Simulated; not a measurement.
# Mo2Rh6, r2SCAN: a self-consistent calculation at fixed positions

Program: an electronic-structure code (development build), plane waves with its own PAW datasets. The cell matches entry 1523677 of the Crystallography Open Database, at 1.025 times its volume per atom.

## Input

Lengths are in Å, energies in eV and positions fractional. Keys for the starting density, mixing and convergence are left out.

```yaml
crystal:
  lattice:
    - [2.750359, 4.763757, 0.0]
    - [-2.750359, 4.763757, 0.0]
    - [0.0, 0.0, 4.385653]
  atoms:
    - { symbol: Mo, position: [0.3333, 0.3334, 0.25] }
    - { symbol: Mo, position: [0.6666, 0.6667, 0.75] }
    - { symbol: Rh, position: [0.833, 0.833, 0.25] }
    - { symbol: Rh, position: [0.167, 0.666, 0.75] }
    - { symbol: Rh, position: [0.334, 0.833, 0.25] }
    - { symbol: Rh, position: [0.167, 0.167, 0.75] }
    - { symbol: Rh, position: [0.833, 0.334, 0.25] }
    - { symbol: Rh, position: [0.666, 0.167, 0.75] }
kpoints:
  mp_grid: { grid: [4, 4, 4], shift: [0.0, 0.0, 0.0] }
magnetization:
  spin_polarized: false
scf:
  occupations: { method: gaussian, width: 0.0153 }
  lower_state_search: "off"
hamiltonian:
  pseudopotentials: { kind: paw }
  xc: r2scan
basis:
  ecutwfc: 500
```

## Result

- Free energy: -48428.8898 eV per cell, -6053.6112 eV per atom (its zero depends on the PAW datasets)
- Energy extrapolated to zero smearing: -48428.8890 eV per cell
- Valence electrons: 130
- k-points at the start of the run: 21
- Spin: not polarised

Electrons near each atom are the smooth valence density's integral over a sphere (radii in Å: Mo 1.40, Rh 1.40). The spheres may overlap, only waves up to 11 Å⁻¹ are summed, and the values aren't ionic charges.

| Atom | Electrons |
|---|---|
| Mo 1 | 12.65 |
| Mo 2 | 12.65 |
| Rh 3 | 16.48 |
| Rh 4 | 16.48 |
| Rh 5 | 16.48 |
| Rh 6 | 16.48 |
| Rh 7 | 16.48 |
| Rh 8 | 16.48 |

Long-wave Fourier components of the smooth valence density, as the integral over the cell of the density times exp(-iG·r), in electrons:

| h k l | d, Å | Re | Im |
|---|---|---|---|
| 0 1 0 | 4.764 | 2.98 | 0.00 |
| 1 0 0 | 4.764 | 2.98 | 0.00 |
| 1 1 0 | 4.764 | 2.99 | 0.00 |
| 0 1 1 | 3.227 | 5.52 | 0.00 |
| 0 1 -1 | 3.227 | -5.52 | 0.00 |
| 1 0 1 | 3.227 | 5.52 | 0.00 |
| 1 0 -1 | 3.227 | -5.52 | 0.00 |
| 1 1 1 | 3.227 | -5.52 | 0.00 |
| 1 1 -1 | 3.227 | 5.52 | 0.00 |
| 1 -1 0 | 2.750 | -5.91 | 0.01 |
| 1 2 0 | 2.750 | -5.91 | 0.00 |
| 2 1 0 | 2.750 | -5.91 | 0.00 |
| 0 2 0 | 2.382 | -31.0 | 0.00 |
| 2 0 0 | 2.382 | -31.0 | 0.00 |

This state isn't known to be the ground state.
